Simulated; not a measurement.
# SnCsCl3, Hartree-Fock: a self-consistent calculation at fixed positions

Program: an electronic-structure code (development build), plane waves with its own PAW datasets. The cell matches entry 1541963 of the Crystallography Open Database, at 1.044 times its volume per atom.

## Input

Lengths are in Å, energies in eV and positions fractional. Keys for the starting density, mixing and convergence are left out.

```yaml
crystal:
  lattice:
    - [5.584515, 0.0, 0.0]
    - [0.0, 5.584515, 0.0]
    - [0.0, 0.0, 5.584515]
  atoms:
    - { symbol: Sn, position: [0.5, 0.5, 0.5] }
    - { symbol: Cs, position: [0.0, 0.0, 0.0] }
    - { symbol: Cl, position: [0.5, 0.5, 0.0] }
    - { symbol: Cl, position: [0.0, 0.5, 0.5] }
    - { symbol: Cl, position: [0.5, 0.0, 0.5] }
kpoints:
  mp_grid: { grid: [2, 2, 2], shift: [0, 0, 0] }
magnetization:
  spin_polarized: false
scf:
  occupations: { method: fermi_dirac }
hamiltonian:
  pseudopotentials: { kind: paw }
  xc: hf
basis:
  ecutwfc: 420
```

## Result

The hybrid ran on the mesh above. Its free energy and density were then corrected to a 3×3×3 mesh, by adding the change that a PBE run showed between the two meshes.

- Free energy: -14773.2266 eV per cell, -2954.6453 eV per atom (its zero depends on the PAW datasets)
- Valence electrons: 44
- k-points at the start of the run: 4
- Spin: not polarised

Electrons near each atom are the smooth valence density's integral over a sphere (radii in Å: Sn 1.40, Cs 1.40, Cl 1.28). The spheres may overlap, only waves up to 11 Å⁻¹ are summed, and the values aren't ionic charges.

| Atom | Electrons |
|---|---|
| Sn 1 | 11.86 |
| Cs 2 | 6.65 |
| Cl 3 | 6.26 |
| Cl 4 | 6.26 |
| Cl 5 | 6.26 |

Long-wave Fourier components of the smooth valence density, as its integral over the cell times exp(-iG·r), in electrons:

| h k l | d, Å | Re | Im |
|---|---|---|---|
| 0 0 1 | 5.585 | -11.0 | 0.00 |
| 0 1 0 | 5.585 | -11.0 | 0.00 |
| 1 0 0 | 5.585 | -11.0 | 0.00 |
| 0 1 1 | 3.949 | 9.41 | 0.00 |
| 0 1 -1 | 3.949 | 9.41 | 0.00 |
| 1 0 1 | 3.949 | 9.41 | 0.00 |
| 1 0 -1 | 3.949 | 9.41 | 0.00 |
| 1 1 0 | 3.949 | 9.41 | 0.00 |
| 1 -1 0 | 3.949 | 9.41 | 0.00 |
| 1 1 1 | 3.224 | 6.61 | 0.00 |
| 1 1 -1 | 3.224 | 6.61 | 0.00 |
| 1 -1 1 | 3.224 | 6.61 | 0.00 |
| 1 -1 -1 | 3.224 | 6.61 | 0.00 |
| 0 0 2 | 2.792 | 19.7 | 0.00 |

This state isn't known to be the ground state.
